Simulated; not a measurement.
# F10K4P2, PBE: a self-consistent calculation at fixed positions

Program: an electronic-structure code (development build), plane waves with its own PAW datasets. The cell is a known structure type with other elements put in, then strained and with its atoms displaced. It was generated, and needn't be a real material.

## Input

Lengths are in Å, energies in eV and positions fractional. Keys for the starting density, mixing and convergence are left out.

```yaml
crystal:
  lattice:
    - [6.051689, -0.048819, 0.049276]
    - [3.079284, -6.676588, 0.047035]
    - [-0.051225, 0.02127, -6.301489]
  atoms:
    - { symbol: F, position: [0.341319, 0.779883, 0.025977] }
    - { symbol: F, position: [0.668811, 0.202206, 0.549524] }
    - { symbol: F, position: [0.123832, 0.238014, 0.963789] }
    - { symbol: F, position: [0.942712, 0.813854, 0.49821] }
    - { symbol: F, position: [0.6859, 0.198382, 0.928491] }
    - { symbol: F, position: [0.360806, 0.82661, 0.455959] }
    - { symbol: F, position: [0.874839, 0.768231, 0.018256] }
    - { symbol: F, position: [0.116313, 0.221607, 0.51499] }
    - { symbol: K, position: [0.595458, 0.857526, 0.820076] }
    - { symbol: K, position: [0.441995, 0.15934, 0.283197] }
    - { symbol: K, position: [0.244402, 0.499989, 0.72589] }
    - { symbol: K, position: [0.766376, 0.455038, 0.259379] }
    - { symbol: P, position: [0.923149, 0.165084, 0.750926] }
    - { symbol: P, position: [0.070488, 0.816436, 0.218502] }
    - { symbol: F, position: [0.824633, 0.455646, 0.751957] }
    - { symbol: F, position: [0.24903, 0.535736, 0.256599] }
kpoints:
  mp_grid: { grid: [4, 3, 3], shift: [0.0, 0.5, 0.0] }
magnetization:
  spin_polarized: false
scf:
  occupations: { method: fermi_dirac }
  lower_state_search: "off"
hamiltonian:
  pseudopotentials: { kind: paw }
  xc: pbe
basis:
  ecutwfc: 420
```

## Result

- Free energy: -15754.3872 eV per cell, -984.6492 eV per atom (its zero depends on the PAW datasets)
- Energy extrapolated to zero smearing: -15754.3872 eV per cell
- Valence electrons: 116
- k-points at the start of the run: 19
- Spin: not polarised

Electrons near each atom are the smooth valence density's integral over a sphere (radii in Å: F 0.96, K 1.40, P 1.39). The spheres may overlap, only waves up to 11 Å⁻¹ are summed, and the values aren't ionic charges.

| Atom | Electrons |
|---|---|
| F 1 | 6.68 |
| F 2 | 6.72 |
| F 3 | 6.68 |
| F 4 | 6.67 |
| F 5 | 6.74 |
| F 6 | 6.63 |
| F 7 | 6.76 |
| F 8 | 6.69 |
| K 9 | 8.15 |
| K 10 | 7.95 |
| K 11 | 7.83 |
| K 12 | 7.81 |
| P 13 | 4.96 |
| P 14 | 4.70 |
| F 15 | 6.67 |
| F 16 | 6.68 |

Long-wave Fourier components of the smooth valence density, as its integral over the cell times exp(-iG·r), in electrons:

| h k l | d, Å | Re | Im |
|---|---|---|---|
| 0 1 0 | 6.651 | -1.88 | -3.40 |
| 0 0 1 | 6.301 | 0.03 | 2.87 |
| 1 1 0 | 5.541 | -0.94 | 1.95 |
| 1 0 0 | 5.475 | 4.06 | -0.21 |
| 0 1 -1 | 4.589 | -7.08 | 4.43 |
| 0 1 1 | 4.559 | 4.52 | 6.34 |
| 1 1 -1 | 4.198 | -8.50 | 0.83 |
| 1 0 -1 | 4.157 | 10.1 | 0.23 |
| 1 1 1 | 4.125 | 0.87 | -5.12 |
| 1 0 1 | 4.108 | -12.3 | 8.13 |
| 1 2 0 | 3.604 | -7.10 | 2.82 |
| 1 -1 0 | 3.550 | -14.1 | 3.39 |
| 0 2 0 | 3.326 | -23.8 | 6.44 |
| 0 0 2 | 3.150 | 7.10 | 7.79 |

This state isn't known to be the ground state.
